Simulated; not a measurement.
# ONH2, r2SCAN: a self-consistent calculation at fixed positions

Program: an electronic-structure code (development build), plane waves with its own PAW datasets. The system is an isolated atom, molecule or cluster in a periodic box.

## Input

Lengths are in Å, energies in eV and positions fractional. Keys for the starting density, mixing and convergence are left out.

```yaml
crystal:
  lattice:
    - [11.186117, 0.0, 0.0]
    - [0.0, 10.189835, 0.0]
    - [0.0, 0.0, 11.152367]
  atoms:
    - { symbol: O, position: [0.579995971, 0.477729098, 0.49553433] }
    - { symbol: "N", position: [0.494908057, 0.522270902, 0.579131602], spin: 1.0 }
    - { symbol: H, position: [0.547773062, 0.517972182, 0.420868398] }
    - { symbol: H, position: [0.420004029, 0.487499896, 0.552704687] }
kpoints:
  mp_grid: { grid: [1, 1, 1], shift: [0.0, 0.0, 0.0] }
magnetization:
  spin_polarized: true
scf:
  occupations: { method: gaussian, width: 0.0199 }
hamiltonian:
  pseudopotentials: { kind: paw }
  xc: r2scan
basis:
  ecutwfc: 500
```

## Result

- Free energy: -981.4723 eV per cell, -245.3681 eV per atom (its zero depends on the PAW datasets)
- Energy extrapolated to zero smearing: -981.4723 eV per cell
- Valence electrons: 13
- k-points at the start of the run: 1
- Spin: collinear
- Total spin moment of the cell: about 1.0 μB

Electrons near each atom are the smooth valence density's integral over a sphere (radii in Å: O 0.95, N 1.02, H 0.66). The spheres may overlap, only waves up to 11 Å⁻¹ are summed, and the values aren't ionic charges. The spin moments are the program's own, from other spheres that don't overlap.

| Atom | Electrons | Spin moment, μB |
|---|---|---|
| O 1 | 5.91 | 0.05 |
| N 2 | 5.13 | 0.20 |
| H 3 | 0.98 | 0.01 |
| H 4 | 1.11 | 0.00 |

Long-wave Fourier components of the smooth valence density, as its integral over the cell times exp(-iG·r), in electrons:

| h k l | d, Å | Re | Im |
|---|---|---|---|
| 1 0 0 | 11.186 | -11.7 | 2.65 |
| 0 0 1 | 11.152 | -11.8 | 2.21 |
| 0 1 0 | 10.190 | -12.4 | -0.11 |
| 1 0 1 | 7.898 | 11.0 | -4.73 |
| 1 0 -1 | 7.898 | 10.3 | -0.45 |
| 1 1 0 | 7.533 | 11.5 | -2.52 |
| 1 -1 0 | 7.533 | 10.8 | -2.54 |
| 0 1 1 | 7.523 | 11.0 | -1.87 |
| 0 1 -1 | 7.523 | 11.7 | 2.30 |
| 1 1 1 | 6.242 | -10.5 | 4.38 |
| 1 1 -1 | 6.242 | -10.5 | 0.35 |
| 1 -1 1 | 6.242 | -10.5 | 4.62 |
| 1 -1 -1 | 6.242 | -9.10 | 0.56 |
| 2 0 0 | 5.593 | 8.44 | -4.25 |

This state isn't known to be the ground state.
